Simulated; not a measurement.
# YCs3F6, a composed functional: a self-consistent calculation at fixed positions

Program: an electronic-structure code (development build), plane waves with its own PAW datasets. The cell is disordered. It was generated, and needn't be a real material.

## Input

Lengths are in Å, energies in eV and positions fractional. Keys for the starting density, mixing and convergence are left out.

```yaml
crystal:
  lattice:
    - [6.12534, 0.536299, 0.935107]
    - [1.215522, 5.842193, -1.089727]
    - [0.579691, 0.589139, 6.64654]
  atoms:
    - { symbol: "Y", position: [0.729108, 0.024156, 0.669342] }
    - { symbol: Cs, position: [0.103522, 0.119377, 0.975414] }
    - { symbol: F, position: [0.166256, 0.801646, 0.602716] }
    - { symbol: F, position: [0.929101, 0.889001, 0.295957] }
    - { symbol: F, position: [0.812436, 0.460703, 0.560941] }
    - { symbol: F, position: [0.500306, 0.695148, 0.433793] }
    - { symbol: F, position: [0.199083, 0.586358, 0.840426] }
    - { symbol: F, position: [0.200152, 0.898016, 0.310155] }
    - { symbol: Cs, position: [0.296655, 0.331214, 0.446258] }
    - { symbol: Cs, position: [0.583938, 0.603292, 0.984187] }
kpoints:
  mp_grid: { grid: [3, 3, 3], shift: [0.0, 0.5, 0.0] }
magnetization:
  spin_polarized: false
scf:
  occupations: { method: fermi_dirac }
  lower_state_search: "off"
hamiltonian:
  pseudopotentials: { kind: paw }
  xc: { exchange: { b88: 0.59, pbe: 0.41 }, correlation: pbesol }
basis:
  ecutwfc: 420
```

## Result

- Free energy: -25812.1366 eV per cell, -2581.2137 eV per atom (its zero depends on the PAW datasets)
- Energy extrapolated to zero smearing: -25812.0447 eV per cell
- Valence electrons: 80
- k-points at the start of the run: 14
- Spin: not polarised

Electrons near each atom are the smooth valence density's integral over a sphere (radii in Å: Y 1.40, Cs 1.40, F 0.96). The spheres may overlap, only waves up to 11 Å⁻¹ are summed, and the values aren't ionic charges.

| Atom | Electrons |
|---|---|
| Y 1 | 8.53 |
| Cs 2 | 6.70 |
| F 3 | 6.60 |
| F 4 | 6.61 |
| F 5 | 6.62 |
| F 6 | 6.60 |
| F 7 | 6.64 |
| F 8 | 6.62 |
| Cs 9 | 6.70 |
| Cs 10 | 6.70 |

Long-wave Fourier components of the smooth valence density, as its integral over the cell times exp(-iG·r), in electrons:

| h k l | d, Å | Re | Im |
|---|---|---|---|
| 0 0 1 | 6.428 | -15.9 | 3.85 |
| 0 1 0 | 5.805 | 2.54 | 15.6 |
| 1 0 0 | 5.792 | 6.07 | -8.07 |
| 1 0 1 | 5.034 | -3.42 | -2.24 |
| 1 1 0 | 4.835 | 16.3 | -1.96 |
| 0 1 -1 | 4.661 | -5.27 | 2.00 |
| 1 1 1 | 4.073 | -9.71 | -4.06 |
| 0 1 1 | 4.025 | 2.20 | -12.7 |
| 1 0 -1 | 3.819 | 4.63 | -2.29 |
| 1 1 -1 | 3.684 | 4.77 | 0.89 |
| 1 -1 0 | 3.622 | 4.32 | 0.78 |
| 1 -1 1 | 3.581 | -1.99 | -9.16 |
| 0 0 2 | 3.214 | 4.59 | 6.34 |
| 1 0 2 | 3.203 | 4.67 | -1.77 |

This state isn't known to be the ground state.
